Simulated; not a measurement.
# Ga4Na, r2SCAN: a self-consistent calculation at fixed positions

Program: an electronic-structure code (development build), plane waves with its own PAW datasets. The cell matches entry 7221112 of the Crystallography Open Database, at 1.010 times its volume per atom.

## Input

Lengths are in Å, energies in eV and positions fractional. Keys for the starting density, mixing and convergence are left out.

```yaml
crystal:
  lattice:
    - [0.0, 4.243811, 0.0]
    - [4.243811, 0.0, 0.0]
    - [2.121906, 2.121906, -5.654402]
  atoms:
    - { symbol: Ga, position: [0.75, 0.25, 0.5] }
    - { symbol: Ga, position: [0.25, 0.75, 0.5] }
    - { symbol: Na, position: [0.0, 0.0, 0.0] }
    - { symbol: Ga, position: [0.3888, 0.3888, 0.2224] }
    - { symbol: Ga, position: [0.6112, 0.6112, 0.7776] }
kpoints:
  mp_grid: { grid: [5, 5, 3], shift: [0.5, 0.5, 0.5] }
magnetization:
  spin_polarized: false
scf:
  occupations: { method: fermi_dirac }
  lower_state_search: "off"
hamiltonian:
  pseudopotentials: { kind: paw }
  xc: r2scan
basis:
  ecutwfc: 500
```

## Result

- Free energy: -16650.5546 eV per cell, -3330.1109 eV per atom (its zero depends on the PAW datasets)
- Energy extrapolated to zero smearing: -16650.5332 eV per cell
- Valence electrons: 61
- k-points at the start of the run: 24
- Spin: not polarised

Electrons near each atom are the smooth valence density's integral over a sphere (radii in Å: Ga 1.40, Na 1.40). The spheres may overlap, only waves up to 11 Å⁻¹ are summed, and the values aren't ionic charges.

| Atom | Electrons |
|---|---|
| Ga 1 | 12.02 |
| Ga 2 | 12.02 |
| Na 3 | 8.18 |
| Ga 4 | 12.10 |
| Ga 5 | 12.10 |

Long-wave Fourier components of the smooth valence density, as its integral over the cell times exp(-iG·r), in electrons:

| h k l | d, Å | Re | Im |
|---|---|---|---|
| 0 0 1 | 5.654 | -11.1 | 0.00 |
| 0 1 0 | 3.973 | -8.60 | 0.00 |
| 0 1 1 | 3.973 | -8.61 | 0.00 |
| 1 0 0 | 3.973 | -8.60 | 0.00 |
| 1 0 1 | 3.973 | -8.61 | 0.00 |
| 1 1 1 | 3.001 | 6.59 | 0.00 |
| 1 -1 0 | 3.001 | 6.58 | 0.00 |
| 0 0 2 | 2.827 | 7.43 | 0.00 |
| 0 1 2 | 2.818 | 15.3 | 0.00 |
| 0 1 -1 | 2.818 | 15.3 | 0.00 |
| 1 0 2 | 2.818 | 15.3 | 0.00 |
| 1 0 -1 | 2.818 | 15.3 | 0.00 |
| 1 1 0 | 2.651 | 26.1 | 0.00 |
| 1 1 2 | 2.651 | 26.1 | 0.00 |

This state isn't known to be the ground state.
